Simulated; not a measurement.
# O2C2H5, HSE06: a self-consistent calculation at fixed positions

Program: an electronic-structure code (development build), plane waves with its own PAW datasets. The system is an isolated atom, molecule or cluster in a periodic box.

## Input

Lengths are in Å, energies in eV and positions fractional. Keys for the starting density, mixing and convergence are left out.

```yaml
crystal:
  lattice:
    - [10.539587, 0.0, 0.0]
    - [0.0, 13.473704, 0.0]
    - [0.0, 0.0, 10.742038]
  atoms:
    - { symbol: O, position: [0.435122297, 0.602099339, 0.40923052] }
    - { symbol: C, position: [0.479870138, 0.517634622, 0.476664167] }
    - { symbol: O, position: [0.418835658, 0.433147582, 0.425339775] }
    - { symbol: C, position: [0.468595578, 0.349991285, 0.496765205], spin: 1.0 }
    - { symbol: H, position: [0.44510325, 0.657463347, 0.465412172] }
    - { symbol: H, position: [0.581164342, 0.512741858, 0.465318394] }
    - { symbol: H, position: [0.456920095, 0.52564546, 0.574675227] }
    - { symbol: H, position: [0.441987145, 0.357600725, 0.59076948] }
    - { symbol: H, position: [0.568140387, 0.342536653, 0.485574497] }
kpoints:
  mp_grid: { grid: [1, 1, 1], shift: [0, 0, 0] }
magnetization:
  spin_polarized: true
scf:
  occupations: { method: gaussian, width: 0.0722 }
hamiltonian:
  pseudopotentials: { kind: paw }
  xc: hse06
basis:
  ecutwfc: 420
```

## Result

- Free energy: -1712.4556 eV per cell, -190.2728 eV per atom (its zero depends on the PAW datasets)
- Valence electrons: 25
- k-points at the start of the run: 1
- Spin: collinear
- Total spin moment of the cell: about 1.0 μB

Electrons near each atom are the smooth valence density's integral over a sphere (radii in Å: O 0.95, C 1.06, H 0.66). The spheres may overlap, only waves up to 11 Å⁻¹ are summed, and the values aren't ionic charges. The spin moments are the program's own, from other spheres that don't overlap.

| Atom | Electrons | Spin moment, μB |
|---|---|---|
| O 1 | 5.98 | 0.00 |
| C 2 | 4.93 | 0.01 |
| O 3 | 5.93 | 0.01 |
| C 4 | 4.35 | 0.17 |
| H 5 | 1.06 | 0.00 |
| H 6 | 0.92 | 0.00 |
| H 7 | 0.91 | 0.00 |
| H 8 | 0.93 | 0.00 |
| H 9 | 0.92 | 0.00 |

Long-wave Fourier components of the smooth valence density, as its integral over the cell times exp(-iG·r), in electrons:

| h k l | d, Å | Re | Im |
|---|---|---|---|
| 0 1 0 | 13.474 | -19.9 | -2.14 |
| 0 0 1 | 10.742 | -22.1 | -6.27 |
| 1 0 0 | 10.540 | -22.4 | -6.62 |
| 0 1 1 | 8.399 | 18.9 | 7.57 |
| 0 1 -1 | 8.399 | 16.3 | -3.00 |
| 1 1 0 | 8.302 | 17.8 | 7.30 |
| 1 -1 0 | 8.302 | 17.8 | 3.48 |
| 1 0 1 | 7.523 | 17.5 | 11.1 |
| 1 0 -1 | 7.523 | 22.2 | 0.20 |
| 0 2 0 | 6.737 | 8.68 | 1.80 |
| 1 1 1 | 6.569 | -14.9 | -11.6 |
| 1 1 -1 | 6.569 | -16.5 | -1.64 |
| 1 -1 1 | 6.569 | -12.7 | -6.71 |
| 1 -1 -1 | 6.569 | -19.0 | 1.65 |

This state isn't known to be the ground state.
